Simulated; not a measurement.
# O6V4, a composed functional: a self-consistent calculation at fixed positions

Program: an electronic-structure code (development build), plane waves with its own PAW datasets. The cell is strained, with displaced atoms. It was generated, and needn't be a real material.

## Input

Lengths are in Å, energies in eV and positions fractional. Keys for the starting density, mixing and convergence are left out.

```yaml
crystal:
  lattice:
    - [4.16261314, 2.63496644, 0.02445771]
    - [4.06571914, -2.4683754, -0.01773183]
    - [5.32704298, 0.06873052, -4.60120816]
  atoms:
    - { symbol: O, position: [0.20017312, 0.5245679, 0.23514049] }
    - { symbol: O, position: [0.49322688, 0.7892981, 0.26775888] }
    - { symbol: O, position: [0.79083802, 0.49345269, 0.7455218] }
    - { symbol: O, position: [0.51795116, 0.1694632, 0.75079756] }
    - { symbol: O, position: [0.19805181, 0.80389621, 0.75375955] }
    - { symbol: O, position: [0.78774193, 0.19912919, 0.25963839] }
    - { symbol: V, position: [0.77827143, 0.77548679, 0.95431832] }
    - { symbol: V, position: [0.22604558, 0.23202359, 0.53924422] }
    - { symbol: V, position: [0.22850456, 0.23417409, 0.05083114] }
    - { symbol: V, position: [0.78253926, 0.75231722, 0.46664347] }
kpoints:
  mp_grid: { grid: [5, 5, 4], shift: [0.0, 0.0, 0.0] }
magnetization:
  spin_polarized: false
scf:
  occupations: { method: tetrahedron }
  lower_state_search: "off"
hamiltonian:
  pseudopotentials: { kind: paw }
  xc: { exchange: r2scan, correlation: pbe }
basis:
  ecutwfc: 500
```

## Result

- Free energy: -15077.8866 eV per cell, -1507.7887 eV per atom (its zero depends on the PAW datasets)
- Valence electrons: 88
- k-points at the start of the run: 51
- Spin: not polarised

Electrons near each atom are the smooth valence density's integral over a sphere (radii in Å: O 0.95, V 1.40). The spheres may overlap, only waves up to 11 Å⁻¹ are summed, and the values aren't ionic charges.

| Atom | Electrons |
|---|---|
| O 1 | 5.84 |
| O 2 | 5.79 |
| O 3 | 6.04 |
| O 4 | 5.78 |
| O 5 | 6.27 |
| O 6 | 6.12 |
| V 7 | 14.31 |
| V 8 | 14.49 |
| V 9 | 13.70 |
| V 10 | 14.98 |

Long-wave Fourier components of the smooth valence density, as its integral over the cell times exp(-iG·r), in electrons:

| h k l | d, Å | Re | Im |
|---|---|---|---|
| 0 0 1 | 4.605 | -0.84 | 0.07 |
| 1 0 1 | 4.162 | -2.22 | -0.78 |
| 0 1 1 | 4.066 | 0.27 | 1.49 |
| 1 1 1 | 3.977 | 0.67 | 1.37 |
| 1 0 0 | 3.774 | 2.01 | 0.35 |
| 0 1 0 | 3.633 | 0.71 | 0.92 |
| 1 1 2 | 3.479 | -38.5 | 2.29 |
| 1 1 0 | 2.690 | -25.1 | 0.53 |
| 0 1 2 | 2.678 | -10.9 | 1.13 |
| 1 0 2 | 2.677 | -8.03 | -0.92 |
| 1 -1 0 | 2.550 | 16.2 | -0.98 |
| 2 1 2 | 2.453 | -8.57 | -0.90 |
| 1 0 -1 | 2.377 | 1.62 | -0.85 |
| 1 2 2 | 2.376 | -4.46 | -0.66 |

This state isn't known to be the ground state.
